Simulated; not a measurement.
# Cu2Ge2O6, a composed functional +U: a self-consistent calculation at fixed positions

Program: an electronic-structure code (development build), plane waves with its own PAW datasets. The cell is a known structure type with other elements put in, at an estimated volume. It was generated, and needn't be a real material.

## Input

Lengths are in Å, energies in eV and positions fractional. Keys for the starting density, mixing and convergence are left out.

```yaml
crystal:
  lattice:
    - [5.03339156, 0.0, 0.0]
    - [-2.51669578, 4.35905058, 0.0]
    - [-2.51669578, 1.45301719, 4.79237094]
  atoms:
    - { symbol: Cu, position: [0.36388, 0.63612, 0.09164] }
    - { symbol: Cu, position: [0.63612, 0.36388, 0.90836] }
    - { symbol: Ge, position: [0.15687, 0.84313, 0.47061] }
    - { symbol: Ge, position: [0.84313, 0.15687, 0.52939] }
    - { symbol: O, position: [0.5599, 0.796, 0.7221] }
    - { symbol: O, position: [0.204, 0.0418, 0.7221] }
    - { symbol: O, position: [0.9582, 0.4401, 0.7221] }
    - { symbol: O, position: [0.4401, 0.204, 0.2779] }
    - { symbol: O, position: [0.796, 0.9582, 0.2779] }
    - { symbol: O, position: [0.0418, 0.5599, 0.2779] }
kpoints:
  mp_grid: { grid: [4, 4, 4], shift: [0.0, 0.0, 0.0] }
magnetization:
  spin_polarized: false
scf:
  occupations: { method: fermi_dirac }
  lower_state_search: "off"
hamiltonian:
  pseudopotentials: { kind: paw }
  xc: { exchange: { rpbe: 0.34, b88: 0.66 }, correlation: lyp }
  hubbard:
    projectors: all-electron-ortho-atomic
    sites:
      - { species: Cu, l: d, u_eff: 2.38 }
      - { species: O, l: p, u_eff: 4.66 }
basis:
  ecutwfc: 420
```

## Result

- Free energy: -25274.2100 eV per cell, -2527.4210 eV per atom (its zero depends on the PAW datasets)
- Energy extrapolated to zero smearing: -25274.0477 eV per cell
- Valence electrons: 102
- k-points at the start of the run: 14
- Spin: not polarised

Electrons near each atom are the smooth valence density's integral over a sphere (radii in Å: Cu 1.40, Ge 1.40, O 0.95). The spheres may overlap, only waves up to 11 Å⁻¹ are summed, and the values aren't ionic charges.

| Atom | Electrons |
|---|---|
| Cu 1 | 18.24 |
| Cu 2 | 18.24 |
| Ge 3 | 14.23 |
| Ge 4 | 14.23 |
| O 5 | 5.79 |
| O 6 | 5.79 |
| O 7 | 5.79 |
| O 8 | 5.79 |
| O 9 | 5.79 |
| O 10 | 5.79 |

Eigenvalues of the Hubbard occupation matrices (for one spin):

- Cu 1 3d: 0.86 0.86 0.99 1.00 1.00
- Cu 2 3d: 0.86 0.86 0.99 1.00 1.00
- O 5 2p: 0.81 0.83 0.92
- O 6 2p: 0.81 0.83 0.92
- O 7 2p: 0.81 0.83 0.92
- O 8 2p: 0.81 0.83 0.92
- O 9 2p: 0.81 0.83 0.92
- O 10 2p: 0.81 0.83 0.92

Long-wave Fourier components of the smooth valence density, as the integral over the cell of the density times exp(-iG·r), in electrons:

| h k l | d, Å | Re | Im |
|---|---|---|---|
| 0 0 1 | 4.792 | -0.21 | 0.00 |
| 1 0 0 | 4.171 | -5.75 | 0.00 |
| 1 -1 -1 | 4.171 | -5.75 | 0.00 |
| 0 1 0 | 4.171 | -5.75 | 0.00 |
| 1 0 -1 | 3.727 | -16.3 | 0.00 |
| 0 1 1 | 3.727 | -16.3 | 0.00 |
| 1 -1 0 | 3.727 | -16.3 | 0.00 |
| 1 0 1 | 2.773 | -37.0 | 0.00 |
| 0 1 -1 | 2.773 | -37.0 | 0.00 |
| 1 -1 -2 | 2.773 | -37.0 | 0.00 |
| 2 -1 -1 | 2.517 | 32.6 | 0.00 |
| 1 1 0 | 2.517 | 32.6 | 0.00 |
| 1 -2 -1 | 2.517 | 32.6 | 0.00 |
| 0 1 2 | 2.400 | 13.1 | 0.00 |

This state isn't known to be the ground state.
